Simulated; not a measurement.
# Eu4Ge4Pt4, PBE: a self-consistent calculation at fixed positions

Program: an electronic-structure code (development build), plane waves with its own PAW datasets. The cell matches entry 1527355 of the Crystallography Open Database, at 1.025 times its volume per atom.

## Input

Lengths are in Å, energies in eV and positions fractional. Keys for the starting density, mixing and convergence are left out.

```yaml
crystal:
  lattice:
    - [6.605538, 0.0, 0.0]
    - [0.0, 6.605538, 0.0]
    - [0.0, 0.0, 6.605538]
  atoms:
    - { symbol: Eu, position: [0.134, 0.134, 0.134] }
    - { symbol: Eu, position: [0.366, 0.866, 0.634] }
    - { symbol: Eu, position: [0.634, 0.366, 0.866] }
    - { symbol: Eu, position: [0.866, 0.634, 0.366] }
    - { symbol: Ge, position: [0.835, 0.835, 0.835] }
    - { symbol: Ge, position: [0.665, 0.165, 0.335] }
    - { symbol: Ge, position: [0.335, 0.665, 0.165] }
    - { symbol: Ge, position: [0.165, 0.335, 0.665] }
    - { symbol: Pt, position: [0.419, 0.419, 0.419] }
    - { symbol: Pt, position: [0.081, 0.581, 0.919] }
    - { symbol: Pt, position: [0.919, 0.081, 0.581] }
    - { symbol: Pt, position: [0.581, 0.919, 0.081] }
kpoints:
  mp_grid: { grid: [3, 3, 3], shift: [0.5, 0.5, 0.5] }
magnetization:
  spin_polarized: false
scf:
  occupations: { method: fermi_dirac }
  lower_state_search: "off"
hamiltonian:
  pseudopotentials: { kind: paw }
  xc: pbe
basis:
  ecutwfc: 420
```

## Result

- Free energy: -102322.0814 eV per cell, -8526.8401 eV per atom (its zero depends on the PAW datasets)
- Energy extrapolated to zero smearing: -102320.2900 eV per cell
- Valence electrons: 196
- k-points at the start of the run: 4
- Spin: not polarised

Electrons near each atom are the smooth valence density's integral over a sphere (radii in Å: Eu 1.40, Ge 1.40, Pt 1.40). The spheres may overlap, only waves up to 11 Å⁻¹ are summed, and the values aren't ionic charges.

| Atom | Electrons |
|---|---|
| Eu 1 | 14.66 |
| Eu 2 | 14.66 |
| Eu 3 | 14.66 |
| Eu 4 | 14.66 |
| Ge 5 | 13.25 |
| Ge 6 | 13.25 |
| Ge 7 | 13.25 |
| Ge 8 | 13.25 |
| Pt 9 | 17.13 |
| Pt 10 | 17.13 |
| Pt 11 | 17.13 |
| Pt 12 | 17.13 |

Long-wave Fourier components of the smooth valence density, as its integral over the cell times exp(-iG·r), in electrons:

| h k l | d, Å | Re | Im |
|---|---|---|---|
| 0 1 1 | 4.671 | 0.00 | 19.6 |
| 0 1 -1 | 4.671 | 0.00 | 19.6 |
| 1 0 1 | 4.671 | 0.00 | 19.6 |
| 1 0 -1 | 4.671 | 0.00 | -19.6 |
| 1 1 0 | 4.671 | 0.00 | 19.6 |
| 1 -1 0 | 4.671 | 0.00 | 19.6 |
| 1 1 1 | 3.814 | -15.5 | -2.67 |
| 1 1 -1 | 3.814 | -15.5 | 2.67 |
| 1 -1 1 | 3.814 | -15.5 | 2.67 |
| 1 -1 -1 | 3.814 | -15.5 | -2.67 |
| 0 0 2 | 3.303 | 0.48 | 0.00 |
| 0 2 0 | 3.303 | 0.48 | 0.00 |
| 2 0 0 | 3.303 | 0.48 | 0.00 |
| 0 1 2 | 2.954 | 0.00 | -39.9 |

This state isn't known to be the ground state.
